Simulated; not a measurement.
# Ba2Cl2Zn2Sb2, LC-ωPBE: a self-consistent calculation at fixed positions

Program: an electronic-structure code (development build), plane waves with its own PAW datasets. The cell is a known structure type with other elements put in, at an estimated volume. It was generated, and needn't be a real material.

## Input

Lengths are in Å, energies in eV and positions fractional. Keys for the starting density, mixing and convergence are left out.

```yaml
crystal:
  lattice:
    - [4.702181, 0.0, 0.0]
    - [0.0, 4.702181, 0.0]
    - [0.0, 0.0, 10.360202]
  atoms:
    - { symbol: Ba, position: [0.75, 0.75, 0.35079] }
    - { symbol: Ba, position: [0.25, 0.25, 0.64921] }
    - { symbol: Cl, position: [0.25, 0.75, 0.5] }
    - { symbol: Cl, position: [0.75, 0.25, 0.5] }
    - { symbol: Zn, position: [0.25, 0.75, 0.0] }
    - { symbol: Zn, position: [0.75, 0.25, 0.0] }
    - { symbol: Sb, position: [0.25, 0.25, 0.16604] }
    - { symbol: Sb, position: [0.75, 0.75, 0.83396] }
kpoints:
  mp_grid: { grid: [3, 3, 1], shift: [0, 0, 0] }
magnetization:
  spin_polarized: false
scf:
  occupations: { method: fermi_dirac }
hamiltonian:
  pseudopotentials: { kind: paw }
  xc: lc_wpbe
basis:
  ecutwfc: 420
```

## Result

The hybrid ran on the mesh above. Its free energy and density were then corrected to a 4×4×2 mesh, by adding the change that a PBE run showed between the two meshes.

- Free energy: -33670.8172 eV per cell, -4208.8522 eV per atom (its zero depends on the PAW datasets)
- Valence electrons: 88
- k-points at the start of the run: 3
- Spin: not polarised

Electrons near each atom are the smooth valence density's integral over a sphere (radii in Å: Ba 1.40, Cl 1.28, Zn 1.40, Sb 1.40). The spheres may overlap, only waves up to 11 Å⁻¹ are summed, and the values aren't ionic charges.

| Atom | Electrons |
|---|---|
| Ba 1 | 7.38 |
| Ba 2 | 7.38 |
| Cl 3 | 6.42 |
| Cl 4 | 6.42 |
| Zn 5 | 10.83 |
| Zn 6 | 10.83 |
| Sb 7 | 13.14 |
| Sb 8 | 13.14 |

Long-wave Fourier components of the smooth valence density, as its integral over the cell times exp(-iG·r), in electrons:

| h k l | d, Å | Re | Im |
|---|---|---|---|
| 0 0 1 | 10.360 | 13.7 | 0.00 |
| 0 0 2 | 5.180 | 15.8 | 0.00 |
| 0 1 1 | 4.282 | -10.8 | 0.00 |
| 0 1 -1 | 4.282 | 10.8 | 0.00 |
| 1 0 1 | 4.282 | -10.8 | 0.00 |
| 1 0 -1 | 4.282 | 10.8 | 0.00 |
| 0 1 2 | 3.482 | -25.7 | 0.00 |
| 0 1 -2 | 3.482 | 25.7 | 0.00 |
| 1 0 2 | 3.482 | -25.7 | 0.00 |
| 1 0 -2 | 3.482 | 25.7 | 0.00 |
| 0 0 3 | 3.453 | -2.25 | 0.00 |
| 1 1 0 | 3.325 | -1.67 | 0.00 |
| 1 -1 0 | 3.325 | 1.67 | 0.00 |
| 1 1 1 | 3.166 | 4.67 | 0.00 |

This state isn't known to be the ground state.
